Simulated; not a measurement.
# HfZrB4, a composed functional: a self-consistent calculation at fixed positions

Program: an electronic-structure code (development build), plane waves with its own PAW datasets. The cell is a crystal's, with a point defect. It was generated, and needn't be a real material.

## Input

Lengths are in Å, energies in eV and positions fractional. Keys for the starting density, mixing and convergence are left out.

```yaml
crystal:
  lattice:
    - [4.605043, 2.645516, 0.138314]
    - [-1.582794, 2.728272, 0.001726]
    - [0.075689, 0.045908, 3.393938]
  atoms:
    - { symbol: Hf, position: [0.996315, 0.985249, 0.003153] }
    - { symbol: Zr, position: [0.501615, 0.500482, 0.99613] }
    - { symbol: B, position: [0.16775, 0.496008, 0.504142] }
    - { symbol: B, position: [0.669736, 0.004898, 0.506385] }
    - { symbol: B, position: [0.331494, 0.007702, 0.498938] }
    - { symbol: B, position: [0.829237, 0.490979, 0.488918] }
kpoints:
  mp_grid: { grid: [4, 6, 5], shift: [0.0, 0.0, 0.0] }
magnetization:
  spin_polarized: false
scf:
  occupations: { method: tetrahedron }
  lower_state_search: "off"
hamiltonian:
  pseudopotentials: { kind: paw }
  xc: { exchange: { slater: 0.75, rpbe: 0.25 }, correlation: pbesol }
basis:
  ecutwfc: 420
```

## Result

- Free energy: -20175.9172 eV per cell, -3362.6529 eV per atom (its zero depends on the PAW datasets)
- Valence electrons: 50
- k-points at the start of the run: 62
- Spin: not polarised

Electrons near each atom are the smooth valence density's integral over a sphere (radii in Å: Hf 1.40, Zr 1.40, B 1.15). The spheres may overlap, only waves up to 11 Å⁻¹ are summed, and the values aren't ionic charges.

| Atom | Electrons |
|---|---|
| Hf 1 | 24.56 |
| Zr 2 | 10.63 |
| B 3 | 3.35 |
| B 4 | 3.40 |
| B 5 | 3.35 |
| B 6 | 3.40 |

Long-wave Fourier components of the smooth valence density, as its integral over the cell times exp(-iG·r), in electrons:

| h k l | d, Å | Re | Im |
|---|---|---|---|
| 1 0 0 | 5.305 | 13.1 | 0.65 |
| 0 0 1 | 3.390 | 19.1 | -0.22 |
| 0 1 0 | 3.154 | 11.6 | 1.43 |
| 1 0 1 | 2.927 | 11.4 | -0.10 |
| 1 0 -1 | 2.792 | 11.1 | 0.94 |
| 1 -1 0 | 2.716 | 19.1 | -1.17 |
| 1 1 0 | 2.706 | 19.0 | 1.80 |
| 2 0 0 | 2.653 | 18.5 | 0.62 |
| 0 1 1 | 2.311 | 9.98 | 1.16 |
| 0 1 -1 | 2.308 | 9.92 | 1.78 |
| 1 -1 1 | 2.147 | 17.9 | -1.10 |
| 2 0 1 | 2.144 | 18.3 | 0.38 |
| 1 1 1 | 2.144 | 17.9 | 1.29 |
| 1 -1 -1 | 2.094 | 17.4 | -0.74 |

This state isn't known to be the ground state.
